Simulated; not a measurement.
# TmPb3, a composed functional: a self-consistent calculation at fixed positions

Program: an electronic-structure code (development build), plane waves with its own PAW datasets. The cell is strained, with displaced atoms. It was generated, and needn't be a real material.

## Input

Lengths are in Å, energies in eV and positions fractional. Keys for the starting density, mixing and convergence are left out.

```yaml
crystal:
  lattice:
    - [4.838249, -0.019792, 0.061566]
    - [-0.019792, 5.055056, -0.001431]
    - [0.061566, -0.001431, 4.980426]
  atoms:
    - { symbol: Tm, position: [0.012378, 0.998677, 0.001299] }
    - { symbol: Pb, position: [0.012981, 0.49748, 0.505817] }
    - { symbol: Pb, position: [0.499151, 0.998047, 0.495281] }
    - { symbol: Pb, position: [0.501398, 0.507211, 0.979366] }
kpoints:
  mp_grid: { grid: [4, 4, 4], shift: [0.5, 0.0, 0.0] }
magnetization:
  spin_polarized: false
scf:
  occupations: { method: gaussian, width: 0.0966 }
  lower_state_search: "off"
hamiltonian:
  pseudopotentials: { kind: paw }
  xc:
    exchange: { pbe: { weight: 1.0, kappa: 0.674, mu: 0.1933 } }
    correlation: lda
basis:
  ecutwfc: 420
```

## Result

- Free energy: -48817.5038 eV per cell, -12204.3760 eV per atom (its zero depends on the PAW datasets)
- Energy extrapolated to zero smearing: -48817.4648 eV per cell
- Valence electrons: 65
- k-points at the start of the run: 32
- Spin: not polarised

Electrons near each atom are the smooth valence density's integral over a sphere (radii in Å: Tm 1.40, Pb 1.40). The spheres may overlap, only waves up to 11 Å⁻¹ are summed, and the values aren't ionic charges.

| Atom | Electrons |
|---|---|
| Tm 1 | 20.85 |
| Pb 2 | 12.05 |
| Pb 3 | 12.05 |
| Pb 4 | 12.06 |

Long-wave Fourier components of the smooth valence density, as its integral over the cell times exp(-iG·r), in electrons:

| h k l | d, Å | Re | Im |
|---|---|---|---|
| 0 1 0 | 5.055 | 8.67 | 0.62 |
| 0 0 1 | 4.979 | 8.56 | 1.32 |
| 1 0 0 | 4.837 | 8.53 | -2.34 |
| 0 1 -1 | 3.548 | 8.52 | 2.43 |
| 0 1 1 | 3.547 | 8.43 | -1.28 |
| 1 0 1 | 3.514 | 8.45 | -1.20 |
| 1 -1 0 | 3.509 | 8.36 | -0.26 |
| 1 1 0 | 3.481 | 8.34 | -1.24 |
| 1 0 -1 | 3.427 | 8.40 | 0.17 |
| 1 -1 1 | 2.893 | 36.9 | -1.07 |
| 1 1 1 | 2.877 | 36.8 | -1.06 |
| 1 -1 -1 | 2.844 | 36.4 | -2.54 |
| 1 1 -1 | 2.829 | 36.2 | -2.51 |
| 0 2 0 | 2.527 | 32.5 | 0.04 |

This state isn't known to be the ground state.
